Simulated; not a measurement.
# Ca2Tl6, PBE: a self-consistent calculation at fixed positions

Program: an electronic-structure code (development build), plane waves with its own PAW datasets. The cell is strained, with displaced atoms. It was generated, and needn't be a real material.

## Input

Lengths are in Å, energies in eV and positions fractional. Keys for the starting density, mixing and convergence are left out.

```yaml
crystal:
  lattice:
    - [9.329966, -0.018538, -0.118993]
    - [-0.009269, 4.73864, -0.232625]
    - [-0.059497, -0.232625, 4.547556]
  atoms:
    - { symbol: Ca, position: [0.002085, 0.951903, 0.952554] }
    - { symbol: Ca, position: [0.525844, 0.003593, 0.022431] }
    - { symbol: Tl, position: [0.992902, 0.461126, 0.47445] }
    - { symbol: Tl, position: [0.498214, 0.40813, 0.588958] }
    - { symbol: Tl, position: [0.286503, 0.076246, 0.51662] }
    - { symbol: Tl, position: [0.75188, 0.970563, 0.55102] }
    - { symbol: Tl, position: [0.259868, 0.525656, 0.00284] }
    - { symbol: Tl, position: [0.708355, 0.489061, 0.027073] }
kpoints:
  mp_grid: { grid: [2, 4, 4], shift: [0.5, 0.5, 0.5] }
magnetization:
  spin_polarized: false
scf:
  occupations: { method: fermi_dirac }
  lower_state_search: "off"
hamiltonian:
  pseudopotentials: { kind: paw }
  xc: pbe
basis:
  ecutwfc: 420
```

## Result

- Free energy: -72297.2611 eV per cell, -9037.1576 eV per atom (its zero depends on the PAW datasets)
- Energy extrapolated to zero smearing: -72297.1872 eV per cell
- Valence electrons: 98
- k-points at the start of the run: 16
- Spin: not polarised

Electrons near each atom are the smooth valence density's integral over a sphere (radii in Å: Ca 1.40, Tl 1.40). The spheres may overlap, only waves up to 11 Å⁻¹ are summed, and the values aren't ionic charges.

| Atom | Electrons |
|---|---|
| Ca 1 | 8.49 |
| Ca 2 | 8.66 |
| Tl 3 | 11.33 |
| Tl 4 | 11.60 |
| Tl 5 | 11.48 |
| Tl 6 | 11.41 |
| Tl 7 | 11.36 |
| Tl 8 | 11.44 |

Long-wave Fourier components of the smooth valence density, as its integral over the cell times exp(-iG·r), in electrons:

| h k l | d, Å | Re | Im |
|---|---|---|---|
| 1 0 0 | 9.328 | -6.35 | 1.71 |
| 0 1 0 | 4.721 | -4.12 | -7.44 |
| 2 0 0 | 4.664 | -2.63 | -0.65 |
| 0 0 1 | 4.529 | -2.88 | 6.90 |
| 1 -1 0 | 4.222 | 3.32 | -4.07 |
| 1 1 0 | 4.202 | -3.91 | 8.19 |
| 1 0 -1 | 4.117 | -2.06 | 3.48 |
| 1 0 1 | 4.033 | -2.68 | -2.44 |
| 0 1 -1 | 3.445 | -6.21 | 6.86 |
| 2 -1 0 | 3.328 | -3.23 | 6.60 |
| 2 1 0 | 3.308 | -0.45 | -0.21 |
| 2 0 -1 | 3.293 | -1.37 | -11.2 |
| 1 1 -1 | 3.248 | 17.3 | -5.28 |
| 1 -1 1 | 3.215 | -0.79 | 8.83 |

This state isn't known to be the ground state.
